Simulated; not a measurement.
# Al4Lu2Ge4, a composed functional: a self-consistent calculation at fixed positions

Program: an electronic-structure code (development build), plane waves with its own PAW datasets. The cell is strained, with displaced atoms. It was generated, and needn't be a real material.

## Input

Lengths are in Å, energies in eV and positions fractional. Keys for the starting density, mixing and convergence are left out.

```yaml
crystal:
  lattice:
    - [6.16157, 3.556859, -0.008822]
    - [-2.053501, 3.556244, 0.000793]
    - [4.099891, -0.00265, 6.52147]
  atoms:
    - { symbol: Al, position: [0.351005, 0.31671, 0.646029] }
    - { symbol: Al, position: [0.856004, 0.823298, 0.631551] }
    - { symbol: Al, position: [0.16308, 0.17955, 0.35121] }
    - { symbol: Al, position: [0.650684, 0.667771, 0.348959] }
    - { symbol: Lu, position: [0.005057, 0.002603, 0.998754] }
    - { symbol: Lu, position: [0.504652, 0.49468, 0.002034] }
    - { symbol: Ge, position: [0.049551, 0.620456, 0.255788] }
    - { symbol: Ge, position: [0.540022, 0.128711, 0.255591] }
    - { symbol: Ge, position: [0.463452, 0.877437, 0.742083] }
    - { symbol: Ge, position: [0.958832, 0.398612, 0.753085] }
kpoints:
  mp_grid: { grid: [3, 5, 3], shift: [0.5, 0.0, 0.0] }
magnetization:
  spin_polarized: false
scf:
  occupations: { method: fermi_dirac }
  lower_state_search: "off"
hamiltonian:
  pseudopotentials: { kind: paw }
  xc: { exchange: r2scan, correlation: pbe }
basis:
  ecutwfc: 500
```

## Result

- Free energy: -48858.2331 eV per cell, -4885.8233 eV per atom (its zero depends on the PAW datasets)
- Energy extrapolated to zero smearing: -48858.1890 eV per cell
- Valence electrons: 118
- k-points at the start of the run: 23
- Spin: not polarised

Electrons near each atom are the smooth valence density's integral over a sphere (radii in Å: Al 1.40, Lu 1.40, Ge 1.40). The spheres may overlap, only waves up to 11 Å⁻¹ are summed, and the values aren't ionic charges.

| Atom | Electrons |
|---|---|
| Al 1 | 2.26 |
| Al 2 | 2.23 |
| Al 3 | 2.27 |
| Al 4 | 2.25 |
| Lu 5 | 22.83 |
| Lu 6 | 22.85 |
| Ge 7 | 13.43 |
| Ge 8 | 13.46 |
| Ge 9 | 13.40 |
| Ge 10 | 13.37 |

Long-wave Fourier components of the smooth valence density, as its integral over the cell times exp(-iG·r), in electrons:

| h k l | d, Å | Re | Im |
|---|---|---|---|
| 0 0 1 | 6.526 | 38.8 | -0.30 |
| 1 0 0 | 6.253 | -0.38 | -0.56 |
| 1 0 1 | 6.240 | -0.22 | 0.85 |
| 0 1 0 | 3.918 | -1.41 | -0.32 |
| 0 1 -1 | 3.917 | 0.92 | -1.43 |
| 1 0 -1 | 3.716 | 1.59 | -0.41 |
| 1 0 2 | 3.708 | 0.13 | 2.58 |
| 2 0 1 | 3.557 | 13.2 | -1.24 |
| 1 -1 1 | 3.557 | 17.0 | -1.75 |
| 1 1 0 | 3.556 | 13.0 | 0.56 |
| 0 0 2 | 3.263 | -5.65 | 0.62 |
| 2 0 0 | 3.127 | 68.8 | -3.36 |
| 1 -1 0 | 3.125 | 1.96 | -2.27 |
| 1 1 -1 | 3.124 | 4.17 | 0.80 |

This state isn't known to be the ground state.
